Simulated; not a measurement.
# Rh4Lu4Si4, r2SCAN: a self-consistent calculation at fixed positions

Program: an electronic-structure code (development build), plane waves with its own PAW datasets. The cell is strained, with displaced atoms. It was generated, and needn't be a real material.

## Input

Lengths are in Å, energies in eV and positions fractional. Keys for the starting density, mixing and convergence are left out.

```yaml
crystal:
  lattice:
    - [6.822961, -0.091442, 0.062363]
    - [-0.056661, 4.303231, -0.171394]
    - [0.068645, -0.304465, 7.728734]
  atoms:
    - { symbol: Rh, position: [0.162129, 0.25233, 0.561355] }
    - { symbol: Rh, position: [0.324851, 0.754218, 0.069189] }
    - { symbol: Rh, position: [0.668813, 0.233946, 0.930347] }
    - { symbol: Rh, position: [0.827493, 0.747033, 0.4268] }
    - { symbol: Lu, position: [0.517425, 0.23242, 0.306944] }
    - { symbol: Lu, position: [0.001075, 0.750787, 0.799343] }
    - { symbol: Lu, position: [0.023698, 0.239154, 0.180738] }
    - { symbol: Lu, position: [0.510899, 0.756881, 0.694711] }
    - { symbol: Si, position: [0.783266, 0.233379, 0.592962] }
    - { symbol: Si, position: [0.69937, 0.741159, 0.098582] }
    - { symbol: Si, position: [0.287843, 0.259476, 0.905845] }
    - { symbol: Si, position: [0.203836, 0.740139, 0.402404] }
kpoints:
  mp_grid: { grid: [3, 4, 3], shift: [0.5, 0.5, 0.0] }
magnetization:
  spin_polarized: false
scf:
  occupations: { method: fermi_dirac }
  lower_state_search: "off"
hamiltonian:
  pseudopotentials: { kind: paw }
  xc: r2scan
basis:
  ecutwfc: 500
```

## Result

- Free energy: -87204.1872 eV per cell, -7267.0156 eV per atom (its zero depends on the PAW datasets)
- Energy extrapolated to zero smearing: -87204.0895 eV per cell
- Valence electrons: 184
- k-points at the start of the run: 18
- Spin: not polarised

Electrons near each atom are the smooth valence density's integral over a sphere (radii in Å: Rh 1.40, Lu 1.40, Si 1.40). The spheres may overlap, only waves up to 11 Å⁻¹ are summed, and the values aren't ionic charges.

| Atom | Electrons |
|---|---|
| Rh 1 | 16.32 |
| Rh 2 | 16.37 |
| Rh 3 | 16.33 |
| Rh 4 | 16.35 |
| Lu 5 | 22.85 |
| Lu 6 | 22.82 |
| Lu 7 | 22.84 |
| Lu 8 | 22.84 |
| Si 9 | 3.49 |
| Si 10 | 3.43 |
| Si 11 | 3.47 |
| Si 12 | 3.44 |

Long-wave Fourier components of the smooth valence density, as its integral over the cell times exp(-iG·r), in electrons:

| h k l | d, Å | Re | Im |
|---|---|---|---|
| 0 0 1 | 7.710 | 0.66 | -0.04 |
| 1 0 0 | 6.821 | 0.55 | 0.72 |
| 1 0 1 | 5.151 | 0.27 | -2.55 |
| 1 0 -1 | 5.067 | 5.11 | -3.85 |
| 0 1 0 | 4.292 | 5.72 | 0.16 |
| 0 1 -1 | 3.882 | 48.2 | 0.07 |
| 0 0 2 | 3.855 | -22.0 | -1.96 |
| 1 -1 0 | 3.675 | -0.84 | 1.37 |
| 0 1 1 | 3.631 | -45.1 | -3.29 |
| 1 1 0 | 3.592 | -4.03 | 0.92 |
| 1 -1 1 | 3.420 | -31.7 | 1.25 |
| 2 0 0 | 3.410 | 41.7 | -14.0 |
| 1 0 2 | 3.380 | -26.7 | -5.17 |
| 1 0 -2 | 3.333 | 30.1 | 1.76 |

This state isn't known to be the ground state.
